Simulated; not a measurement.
# YCl6LiS2, r2SCAN: a self-consistent calculation at fixed positions

Program: an electronic-structure code (development build), plane waves with its own PAW datasets. The cell is a known structure type with other elements put in, at an estimated volume. It was generated, and needn't be a real material.

## Input

Lengths are in Å, energies in eV and positions fractional. Keys for the starting density, mixing and convergence are left out.

```yaml
crystal:
  lattice:
    - [0.0, 4.921945, 4.921945]
    - [4.921945, 0.0, 4.921945]
    - [4.921945, 4.921945, 0.0]
  atoms:
    - { symbol: "Y", position: [0.0, 0.0, 0.0] }
    - { symbol: Cl, position: [0.74954, 0.25046, 0.25046] }
    - { symbol: Cl, position: [0.25046, 0.74954, 0.25046] }
    - { symbol: Cl, position: [0.25046, 0.74954, 0.74954] }
    - { symbol: Cl, position: [0.74954, 0.25046, 0.74954] }
    - { symbol: Cl, position: [0.25046, 0.25046, 0.74954] }
    - { symbol: Cl, position: [0.74954, 0.74954, 0.25046] }
    - { symbol: Li, position: [0.5, 0.5, 0.5] }
    - { symbol: S, position: [0.25, 0.25, 0.25] }
    - { symbol: S, position: [0.75, 0.75, 0.75] }
kpoints:
  mp_grid: { grid: [3, 3, 3], shift: [0.0, 0.0, 0.0] }
magnetization:
  spin_polarized: false
scf:
  occupations: { method: fermi_dirac }
  lower_state_search: "off"
hamiltonian:
  pseudopotentials: { kind: paw }
  xc: r2scan
basis:
  ecutwfc: 500
```

## Result

- Free energy: -12384.1589 eV per cell, -1238.4159 eV per atom (its zero depends on the PAW datasets)
- Energy extrapolated to zero smearing: -12383.9612 eV per cell
- Valence electrons: 68
- k-points at the start of the run: 4
- Spin: not polarised

Electrons near each atom are the smooth valence density's integral over a sphere (radii in Å: Y 1.40, Cl 1.28, Li 1.40, S 1.32). The spheres may overlap, only waves up to 11 Å⁻¹ are summed, and the values aren't ionic charges.

| Atom | Electrons |
|---|---|
| Y 1 | 9.16 |
| Cl 2 | 6.21 |
| Cl 3 | 6.21 |
| Cl 4 | 6.21 |
| Cl 5 | 6.21 |
| Cl 6 | 6.21 |
| Cl 7 | 6.21 |
| Li 8 | 2.83 |
| S 9 | 4.59 |
| S 10 | 4.59 |

Long-wave Fourier components of the smooth valence density, as its integral over the cell times exp(-iG·r), in electrons:

| h k l | d, Å | Re | Im |
|---|---|---|---|
| 0 0 1 | 5.683 | 5.95 | 0.00 |
| 0 1 0 | 5.683 | 5.95 | 0.00 |
| 1 0 0 | 5.683 | 5.95 | 0.00 |
| 1 1 1 | 5.683 | 5.95 | 0.00 |
| 0 1 1 | 4.922 | 12.5 | 0.00 |
| 1 0 1 | 4.922 | 12.5 | 0.00 |
| 1 1 0 | 4.922 | 12.5 | 0.00 |
| 0 1 -1 | 3.480 | 5.65 | 0.00 |
| 1 0 -1 | 3.480 | 5.65 | 0.00 |
| 1 1 2 | 3.480 | 5.65 | 0.00 |
| 1 2 1 | 3.480 | 5.65 | 0.00 |
| 1 -1 0 | 3.480 | 5.65 | 0.00 |
| 2 1 1 | 3.480 | 5.65 | 0.00 |
| 0 1 2 | 2.968 | 3.39 | 0.00 |

This state isn't known to be the ground state.
